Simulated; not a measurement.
# Hg2Co2O6, PBE: a self-consistent calculation at fixed positions

Program: an electronic-structure code (development build), plane waves with its own PAW datasets. The cell is a known structure type with other elements put in, then strained and with its atoms displaced. It was generated, and needn't be a real material.

## Input

Lengths are in Å, energies in eV and positions fractional. Keys for the starting density, mixing and convergence are left out.

```yaml
crystal:
  lattice:
    - [2.805138, 4.853265, 0.003787]
    - [-2.803748, 4.852463, -0.002972]
    - [0.005145, -3.234852, 4.656391]
  atoms:
    - { symbol: Hg, position: [0.011811, 0.025901, 0.029432] }
    - { symbol: Hg, position: [0.468972, 0.561133, 0.495355] }
    - { symbol: Co, position: [0.220781, 0.239289, 0.696902] }
    - { symbol: Co, position: [0.685001, 0.733817, 0.153182] }
    - { symbol: O, position: [0.345082, 0.530949, 0.870635] }
    - { symbol: O, position: [0.952459, 0.436371, 0.863788] }
    - { symbol: O, position: [0.52687, 0.929102, 0.839184] }
    - { symbol: O, position: [0.427534, 0.028444, 0.363051] }
    - { symbol: O, position: [0.001249, 0.90087, 0.34555] }
    - { symbol: O, position: [0.895762, 0.460488, 0.372694] }
kpoints:
  mp_grid: { grid: [4, 4, 4], shift: [0.0, 0.5, 0.5] }
magnetization:
  spin_polarized: false
scf:
  occupations: { method: cold, width: 0.044 }
  lower_state_search: "off"
hamiltonian:
  pseudopotentials: { kind: paw }
  xc: pbe
basis:
  ecutwfc: 420
```

## Result

- Free energy: -41270.4780 eV per cell, -4127.0478 eV per atom (its zero depends on the PAW datasets)
- Energy extrapolated to zero smearing: -41270.4782 eV per cell
- Valence electrons: 110
- k-points at the start of the run: 32
- Spin: not polarised

Electrons near each atom are the smooth valence density's integral over a sphere (radii in Å: Hg 1.40, Co 1.39, O 0.95). The spheres may overlap, only waves up to 11 Å⁻¹ are summed, and the values aren't ionic charges.

| Atom | Electrons |
|---|---|
| Hg 1 | 18.48 |
| Hg 2 | 18.48 |
| Co 3 | 17.56 |
| Co 4 | 16.74 |
| O 5 | 5.56 |
| O 6 | 5.53 |
| O 7 | 5.57 |
| O 8 | 5.52 |
| O 9 | 5.48 |
| O 10 | 5.48 |

Long-wave Fourier components of the smooth valence density, as its integral over the cell times exp(-iG·r), in electrons:

| h k l | d, Å | Re | Im |
|---|---|---|---|
| 0 0 1 | 4.657 | 3.04 | -1.53 |
| 1 0 0 | 4.591 | -1.24 | -6.26 |
| 1 1 -1 | 4.584 | 0.98 | 6.28 |
| 0 1 0 | 4.584 | -0.50 | 5.46 |
| 0 1 -1 | 3.991 | -2.86 | 12.0 |
| 1 1 0 | 3.986 | -5.34 | -20.0 |
| 1 0 -1 | 3.984 | -3.55 | 13.1 |
| 1 0 1 | 2.838 | 37.9 | 8.70 |
| 1 1 -2 | 2.834 | 42.0 | -6.50 |
| 0 1 1 | 2.833 | 37.3 | -1.22 |
| 1 -1 0 | 2.804 | 35.0 | 12.6 |
| 2 1 -1 | 2.803 | 37.5 | 0.74 |
| 1 2 -1 | 2.802 | 36.0 | -11.6 |
| 0 1 -2 | 2.424 | -4.05 | 10.6 |

This state isn't known to be the ground state.
